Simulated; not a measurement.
# Cu3NbS4, r2SCAN: a self-consistent calculation at fixed positions

Program: an electronic-structure code (development build), plane waves with its own PAW datasets. The cell is strained, with displaced atoms. It was generated, and needn't be a real material.

## Input

Lengths are in Å, energies in eV and positions fractional. Keys for the starting density, mixing and convergence are left out.

```yaml
crystal:
  lattice:
    - [5.665129, 0.004477, 0.131412]
    - [0.004477, 5.718685, 0.04831]
    - [0.131412, 0.04831, 5.31589]
  atoms:
    - { symbol: Cu, position: [0.494539, 0.985893, 0.023757] }
    - { symbol: Cu, position: [0.006655, 0.526131, 0.948523] }
    - { symbol: Cu, position: [0.982346, 0.023698, 0.474046] }
    - { symbol: Nb, position: [0.961911, 0.98886, 0.045105] }
    - { symbol: S, position: [0.264465, 0.276253, 0.254759] }
    - { symbol: S, position: [0.266453, 0.791345, 0.750255] }
    - { symbol: S, position: [0.769723, 0.71157, 0.233348] }
    - { symbol: S, position: [0.736946, 0.268974, 0.738416] }
kpoints:
  mp_grid: { grid: [3, 3, 4], shift: [0.5, 0.0, 0.0] }
magnetization:
  spin_polarized: false
scf:
  occupations: { method: fermi_dirac }
  lower_state_search: "off"
hamiltonian:
  pseudopotentials: { kind: paw }
  xc: r2scan
basis:
  ecutwfc: 500
```

## Result

- Free energy: -28083.4269 eV per cell, -3510.4284 eV per atom (its zero depends on the PAW datasets)
- Energy extrapolated to zero smearing: -28083.4258 eV per cell
- Valence electrons: 94
- k-points at the start of the run: 19
- Spin: not polarised

Electrons near each atom are the smooth valence density's integral over a sphere (radii in Å: Cu 1.40, Nb 1.40, S 1.32). The spheres may overlap, only waves up to 11 Å⁻¹ are summed, and the values aren't ionic charges.

| Atom | Electrons |
|---|---|
| Cu 1 | 18.56 |
| Cu 2 | 18.60 |
| Cu 3 | 18.67 |
| Nb 4 | 11.58 |
| S 5 | 5.22 |
| S 6 | 5.34 |
| S 7 | 5.60 |
| S 8 | 5.24 |

Long-wave Fourier components of the smooth valence density, as the integral over the cell of the density times exp(-iG·r), in electrons:

| h k l | d, Å | Re | Im |
|---|---|---|---|
| 0 1 0 | 5.718 | 26.6 | 2.27 |
| 1 0 0 | 5.660 | 26.7 | 2.98 |
| 0 0 1 | 5.311 | 26.1 | -2.69 |
| 1 1 0 | 4.024 | -7.55 | 2.48 |
| 1 -1 0 | 4.021 | -8.13 | 2.08 |
| 1 0 1 | 3.969 | -7.37 | 0.96 |
| 0 1 1 | 3.926 | -7.54 | -2.79 |
| 0 1 -1 | 3.858 | -5.90 | 18.0 |
| 1 0 -1 | 3.784 | -9.31 | -2.48 |
| 1 1 1 | 3.282 | -36.5 | 8.59 |
| 1 -1 1 | 3.240 | -34.1 | -22.1 |
| 1 -1 -1 | 3.173 | -37.7 | 14.2 |
| 1 1 -1 | 3.138 | -37.8 | -0.49 |
| 0 2 0 | 2.859 | 38.6 | -3.96 |

This state isn't known to be the ground state.
